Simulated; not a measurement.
# IrF6Ba, a composed functional: a self-consistent calculation at fixed positions

Program: an electronic-structure code (development build), plane waves with its own PAW datasets. The cell is strained, with displaced atoms. It was generated, and needn't be a real material.

## Input

Lengths are in Å, energies in eV and positions fractional. Keys for the starting density, mixing and convergence are left out.

```yaml
crystal:
  lattice:
    - [3.76124, 2.104079, 2.460256]
    - [-3.721592, 2.109123, 2.395416]
    - [0.024193, -4.232962, 2.445226]
  atoms:
    - { symbol: Ir, position: [0.997015, 0.003192, 0.99929] }
    - { symbol: F, position: [0.220574, 0.292524, 0.907434] }
    - { symbol: F, position: [0.918049, 0.23061, 0.324476] }
    - { symbol: F, position: [0.324111, 0.907422, 0.260561] }
    - { symbol: F, position: [0.762088, 0.667351, 0.042929] }
    - { symbol: F, position: [0.057992, 0.750094, 0.670818] }
    - { symbol: F, position: [0.676547, 0.049442, 0.770574] }
    - { symbol: Ba, position: [0.524832, 0.524047, 0.511701] }
kpoints:
  mp_grid: { grid: [4, 4, 4], shift: [0.0, 0.5, 0.0] }
magnetization:
  spin_polarized: false
scf:
  occupations: { method: fermi_dirac }
  lower_state_search: "off"
hamiltonian:
  pseudopotentials: { kind: paw }
  xc:
    exchange: { pbe: { weight: 1.0, kappa: 0.673, mu: 0.25 } }
    correlation: lda
basis:
  ecutwfc: 420
```

## Result

- Free energy: -23023.8617 eV per cell, -2877.9827 eV per atom (its zero depends on the PAW datasets)
- Energy extrapolated to zero smearing: -23023.7409 eV per cell
- Valence electrons: 69
- k-points at the start of the run: 32
- Spin: not polarised

Electrons near each atom are the smooth valence density's integral over a sphere (radii in Å: Ir 1.40, F 0.96, Ba 1.40). The spheres may overlap, only waves up to 11 Å⁻¹ are summed, and the values aren't ionic charges.

| Atom | Electrons |
|---|---|
| Ir 1 | 16.69 |
| F 2 | 6.81 |
| F 3 | 6.74 |
| F 4 | 6.70 |
| F 5 | 6.77 |
| F 6 | 6.74 |
| F 7 | 6.77 |
| Ba 8 | 7.33 |

Long-wave Fourier components of the smooth valence density, as its integral over the cell times exp(-iG·r), in electrons:

| h k l | d, Å | Re | Im |
|---|---|---|---|
| 1 0 0 | 4.859 | 14.6 | 2.18 |
| 0 0 1 | 4.799 | 13.0 | 2.16 |
| 0 1 0 | 4.790 | 14.5 | 1.72 |
| 1 -1 0 | 3.741 | 12.7 | 0.87 |
| 0 1 -1 | 3.682 | 12.9 | -0.97 |
| 1 0 -1 | 3.678 | 13.5 | 0.56 |
| 1 0 1 | 3.201 | 9.11 | 1.64 |
| 0 1 1 | 3.159 | 9.11 | -1.48 |
| 1 1 0 | 3.156 | 8.26 | -2.43 |
| 1 -1 1 | 2.969 | 16.5 | 3.20 |
| 1 -1 -1 | 2.933 | 15.9 | -2.60 |
| 1 1 -1 | 2.902 | 14.3 | 3.68 |
| 1 1 1 | 2.433 | -22.3 | -4.11 |
| 2 0 0 | 2.429 | 0.90 | -0.45 |

This state isn't known to be the ground state.
